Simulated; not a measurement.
# Ba4Sb4Zn2, ωPBEh: a self-consistent calculation at fixed positions

Program: an electronic-structure code (development build), plane waves with its own PAW datasets. The cell is a crystal's, with a point defect. It was generated, and needn't be a real material.

## Input

Lengths are in Å, energies in eV and positions fractional. Keys for the starting density, mixing and convergence are left out.

```yaml
crystal:
  lattice:
    - [-0.017193, 0.175086, 6.687436]
    - [7.080692, -3.522351, 3.235797]
    - [6.889083, 3.112028, -3.270711]
  atoms:
    - { symbol: Ba, position: [0.378741, 0.035382, 0.713624] }
    - { symbol: Ba, position: [0.710607, 0.8894, 0.346258] }
    - { symbol: Ba, position: [0.221594, 0.652821, 0.044192] }
    - { symbol: Ba, position: [0.808739, 0.331221, 0.953921] }
    - { symbol: Sb, position: [0.27543, 0.854519, 0.359875] }
    - { symbol: Sb, position: [0.650404, 0.20785, 0.565666] }
    - { symbol: Zn, position: [0.20554, 0.412411, 0.819045] }
    - { symbol: Sb, position: [0.801489, 0.555777, 0.196673] }
    - { symbol: Sb, position: [0.265743, 0.507206, 0.501236] }
    - { symbol: Zn, position: [0.707015, 0.470381, 0.493136] }
kpoints:
  mp_grid: { grid: [2, 2, 2], shift: [0, 0, 0] }
magnetization:
  spin_polarized: false
scf:
  occupations: { method: gaussian, width: 0.0518 }
hamiltonian:
  pseudopotentials: { kind: paw }
  xc: wpbeh
basis:
  ecutwfc: 420
```

## Result

The hybrid ran on the mesh above. Its free energy and density were then corrected to a 4×3×3 mesh, by adding the change that a PBE run showed between the two meshes.

- Free energy: -56382.5450 eV per cell, -5638.2545 eV per atom (its zero depends on the PAW datasets)
- Valence electrons: 124
- k-points at the start of the run: 8
- Spin: not polarised

Electrons near each atom are the smooth valence density's integral over a sphere (radii in Å: Ba 1.40, Sb 1.40, Zn 1.40). The spheres may overlap, only waves up to 11 Å⁻¹ are summed, and the values aren't ionic charges.

| Atom | Electrons |
|---|---|
| Ba 1 | 7.42 |
| Ba 2 | 7.43 |
| Ba 3 | 7.42 |
| Ba 4 | 7.43 |
| Sb 5 | 13.26 |
| Sb 6 | 13.49 |
| Zn 7 | 11.18 |
| Sb 8 | 13.31 |
| Sb 9 | 13.42 |
| Zn 10 | 11.59 |

Long-wave Fourier components of the smooth valence density, as its integral over the cell times exp(-iG·r), in electrons:

| h k l | d, Å | Re | Im |
|---|---|---|---|
| 0 1 1 | 6.975 | 27.0 | 4.05 |
| 0 1 0 | 6.257 | -28.9 | -2.21 |
| 1 0 -1 | 6.032 | 6.66 | 3.07 |
| 1 1 0 | 6.019 | 5.09 | 0.83 |
| 0 0 1 | 5.969 | -26.6 | -6.42 |
| 1 0 0 | 4.893 | -8.94 | -1.11 |
| 1 1 -1 | 4.643 | 5.45 | -2.74 |
| 1 -1 -1 | 4.094 | 18.3 | 5.41 |
| 0 2 1 | 3.949 | -10.6 | -8.01 |
| 1 2 0 | 3.937 | 11.8 | -4.30 |
| 1 1 1 | 3.924 | -28.6 | -10.2 |
| 1 -1 -2 | 3.821 | 3.40 | 2.23 |
| 1 2 1 | 3.812 | 4.98 | 2.84 |
| 1 0 -2 | 3.797 | -23.9 | 1.96 |

This state isn't known to be the ground state.
